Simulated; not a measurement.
# Si4N6Na2, PBE: a self-consistent calculation at fixed positions

Program: an electronic-structure code (development build), plane waves with its own PAW datasets. The cell is strained, with displaced atoms. It was generated, and needn't be a real material.

## Input

Lengths are in Å, energies in eV and positions fractional. Keys for the starting density, mixing and convergence are left out.

```yaml
crystal:
  lattice:
    - [4.783824, 2.629882, 0.007154]
    - [4.765438, -2.598241, -0.001208]
    - [-0.003063, -0.007414, -5.00859]
  atoms:
    - { symbol: Si, position: [0.011752, 0.321776, 0.99318] }
    - { symbol: Si, position: [0.979542, 0.671362, 0.501289] }
    - { symbol: Si, position: [0.688904, 0.964715, 0.998173] }
    - { symbol: Si, position: [0.313298, 0.020843, 0.502969] }
    - { symbol: "N", position: [0.08177, 0.36439, 0.622083] }
    - { symbol: "N", position: [0.917798, 0.628103, 0.12113] }
    - { symbol: "N", position: [0.620054, 0.930535, 0.629248] }
    - { symbol: "N", position: [0.365907, 0.072006, 0.125831] }
    - { symbol: "N", position: [0.19201, 0.805624, 0.520386] }
    - { symbol: "N", position: [0.799522, 0.196907, 0.015462] }
    - { symbol: Na, position: [0.338607, 0.664364, 0.021817] }
    - { symbol: Na, position: [0.664642, 0.331397, 0.525952] }
kpoints:
  mp_grid: { grid: [4, 4, 4], shift: [0.0, 0.0, 0.5] }
magnetization:
  spin_polarized: false
scf:
  occupations: { method: fermi_dirac }
  lower_state_search: "off"
hamiltonian:
  pseudopotentials: { kind: paw }
  xc: pbe
basis:
  ecutwfc: 420
```

## Result

- Free energy: -7829.5484 eV per cell, -652.4624 eV per atom (its zero depends on the PAW datasets)
- Energy extrapolated to zero smearing: -7829.5484 eV per cell
- Valence electrons: 64
- k-points at the start of the run: 32
- Spin: not polarised

Electrons near each atom are the smooth valence density's integral over a sphere (radii in Å: Si 1.40, N 1.02, Na 1.40). The spheres may overlap, only waves up to 11 Å⁻¹ are summed, and the values aren't ionic charges.

| Atom | Electrons |
|---|---|
| Si 1 | 5.98 |
| Si 2 | 5.82 |
| Si 3 | 5.93 |
| Si 4 | 6.15 |
| N 5 | 5.43 |
| N 6 | 5.41 |
| N 7 | 5.33 |
| N 8 | 5.28 |
| N 9 | 5.27 |
| N 10 | 5.27 |
| Na 11 | 8.49 |
| Na 12 | 8.49 |

Long-wave Fourier components of the smooth valence density, as the integral over the cell of the density times exp(-iG·r), in electrons:

| h k l | d, Å | Re | Im |
|---|---|---|---|
| 0 0 1 | 5.009 | 0.15 | 0.61 |
| 1 1 0 | 4.774 | 2.90 | -0.52 |
| 1 0 0 | 4.599 | -0.89 | 0.01 |
| 0 1 0 | 4.573 | -0.41 | -0.20 |
| 1 1 -1 | 3.458 | 0.31 | -0.56 |
| 1 1 1 | 3.454 | -0.26 | -0.27 |
| 1 0 -1 | 3.393 | 2.16 | -3.29 |
| 1 0 1 | 3.382 | -2.48 | -3.62 |
| 0 1 1 | 3.381 | 2.33 | 4.76 |
| 0 1 -1 | 3.373 | -2.87 | 4.50 |
| 2 1 0 | 2.727 | -10.1 | 0.09 |
| 1 2 0 | 2.711 | -9.16 | -0.27 |
| 1 -1 0 | 2.614 | -15.2 | -0.08 |
| 0 0 2 | 2.504 | 20.0 | -17.3 |

This state isn't known to be the ground state.
